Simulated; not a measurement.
# P8, PBEsol: a self-consistent calculation at fixed positions

Program: an electronic-structure code (development build), plane waves with its own PAW datasets. The cell is strained, with displaced atoms. It was generated, and needn't be a real material.

## Input

Lengths are in Å, energies in eV and positions fractional. Keys for the starting density, mixing and convergence are left out.

```yaml
crystal:
  lattice:
    - [6.579527, 0.048096, 0.043604]
    - [1.606871, -4.961472, -0.018042]
    - [-0.028789, -0.024179, -4.425384]
  atoms:
    - { symbol: P, position: [0.051743, 0.809063, 0.91243] }
    - { symbol: P, position: [0.549399, 0.795845, 0.93313] }
    - { symbol: P, position: [0.192454, 0.20304, 0.436057] }
    - { symbol: P, position: [0.683993, 0.200039, 0.427314] }
    - { symbol: P, position: [0.449033, 0.217203, 0.082753] }
    - { symbol: P, position: [0.933725, 0.205403, 0.08437] }
    - { symbol: P, position: [0.293649, 0.799097, 0.568117] }
    - { symbol: P, position: [0.800824, 0.791093, 0.576519] }
kpoints:
  mp_grid: { grid: [3, 4, 4], shift: [0.5, 0.5, 0.0] }
magnetization:
  spin_polarized: false
scf:
  occupations: { method: fermi_dirac, width: 0.0128 }
  lower_state_search: "off"
hamiltonian:
  pseudopotentials: { kind: paw }
  xc: pbesol
basis:
  ecutwfc: 420
```

## Result

- Free energy: -5919.7159 eV per cell, -739.9645 eV per atom (its zero depends on the PAW datasets)
- Energy extrapolated to zero smearing: -5919.7157 eV per cell
- Valence electrons: 40
- k-points at the start of the run: 24
- Spin: not polarised

Electrons near each atom are the smooth valence density's integral over a sphere (radii in Å: P 1.39). The spheres may overlap, only waves up to 11 Å⁻¹ are summed, and the values aren't ionic charges.

| Atom | Electrons |
|---|---|
| P 1 | 4.86 |
| P 2 | 4.63 |
| P 3 | 4.75 |
| P 4 | 4.89 |
| P 5 | 4.76 |
| P 6 | 4.76 |
| P 7 | 4.83 |
| P 8 | 4.76 |

Long-wave Fourier components of the smooth valence density, as its integral over the cell times exp(-iG·r), in electrons:

| h k l | d, Å | Re | Im |
|---|---|---|---|
| 1 0 0 | 6.274 | -0.17 | 0.17 |
| 0 1 0 | 4.973 | 7.57 | -0.13 |
| 1 1 0 | 4.636 | 0.55 | 0.29 |
| 0 0 1 | 4.425 | -0.35 | -0.08 |
| 1 0 -1 | 3.643 | -0.44 | -0.10 |
| 1 0 1 | 3.589 | 0.02 | 0.83 |
| 1 -1 0 | 3.427 | 0.08 | -0.31 |
| 0 1 1 | 3.324 | -7.48 | 0.14 |
| 0 1 -1 | 3.288 | 7.01 | -0.10 |
| 1 1 -1 | 3.203 | 0.35 | 0.01 |
| 1 1 1 | 3.199 | 0.39 | -0.09 |
| 2 0 0 | 3.137 | -0.01 | -0.27 |
| 2 1 0 | 3.109 | -0.03 | -0.58 |
| 1 -1 -1 | 2.731 | -0.16 | 0.03 |

This state isn't known to be the ground state.
